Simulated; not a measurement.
# Mn4Cr2In, a composed functional: a self-consistent calculation at fixed positions

Program: an electronic-structure code (development build), plane waves with its own PAW datasets. The cell is a crystal's, with a point defect. It was generated, and needn't be a real material.

## Input

Lengths are in Å, energies in eV and positions fractional. Keys for the starting density, mixing and convergence are left out.

```yaml
crystal:
  lattice:
    - [-3.92345, 0.018436, 5.284251]
    - [1.971731, -2.016257, 2.642716]
    - [2.002233, 2.095696, 2.679335]
  atoms:
    - { symbol: Mn, position: [0.168578, 0.679379, 0.508634] }
    - { symbol: Mn, position: [0.657944, 0.136888, 0.114426] }
    - { symbol: Mn, position: [0.351376, 0.967596, 0.824638] }
    - { symbol: Mn, position: [0.869652, 0.342009, 0.400435] }
    - { symbol: Cr, position: [0.012377, 0.007868, 0.970946] }
    - { symbol: Cr, position: [0.498666, 0.484809, 0.515904] }
    - { symbol: In, position: [0.275584, 0.286969, 0.211468] }
kpoints:
  mp_grid: { grid: [3, 5, 5], shift: [0.5, 0.0, 0.5] }
magnetization:
  spin_polarized: false
scf:
  occupations: { method: fermi_dirac, width: 0.143 }
  lower_state_search: "off"
hamiltonian:
  pseudopotentials: { kind: paw }
  xc: { exchange: r2scan, correlation: pbe }
basis:
  ecutwfc: 500
```

## Result

- Free energy: -27979.4464 eV per cell, -3997.0638 eV per atom (its zero depends on the PAW datasets)
- Energy extrapolated to zero smearing: -27979.1649 eV per cell
- Valence electrons: 101
- k-points at the start of the run: 38
- Spin: not polarised

Electrons near each atom are the smooth valence density's integral over a sphere (radii in Å: Mn 1.40, Cr 1.40, In 1.40). The spheres may overlap, only waves up to 11 Å⁻¹ are summed, and the values aren't ionic charges.

| Atom | Electrons |
|---|---|
| Mn 1 | 15.77 |
| Mn 2 | 14.94 |
| Mn 3 | 15.85 |
| Mn 4 | 14.87 |
| Cr 5 | 14.23 |
| Cr 6 | 14.39 |
| In 7 | 12.82 |

Long-wave Fourier components of the smooth valence density, as its integral over the cell times exp(-iG·r), in electrons:

| h k l | d, Å | Re | Im |
|---|---|---|---|
| 1 0 0 | 6.305 | -1.43 | -13.7 |
| 0 0 1 | 3.490 | -4.99 | -8.69 |
| 0 1 0 | 3.417 | 5.52 | -15.1 |
| 1 0 1 | 3.278 | 11.9 | -0.53 |
| 1 1 1 | 3.238 | 2.06 | 4.10 |
| 1 1 0 | 3.221 | 19.5 | 1.77 |
| 0 1 1 | 3.181 | 17.9 | 1.60 |
| 2 0 0 | 3.153 | -2.16 | 3.18 |
| 1 0 -1 | 2.869 | -10.6 | 6.93 |
| 1 -1 0 | 2.826 | -12.1 | -4.95 |
| 2 1 1 | 2.651 | -13.7 | 1.92 |
| 1 -1 -1 | 2.560 | 0.20 | -2.93 |
| 2 0 1 | 2.545 | -5.91 | 5.43 |
| 2 1 0 | 2.520 | 7.23 | 2.62 |

This state isn't known to be the ground state.
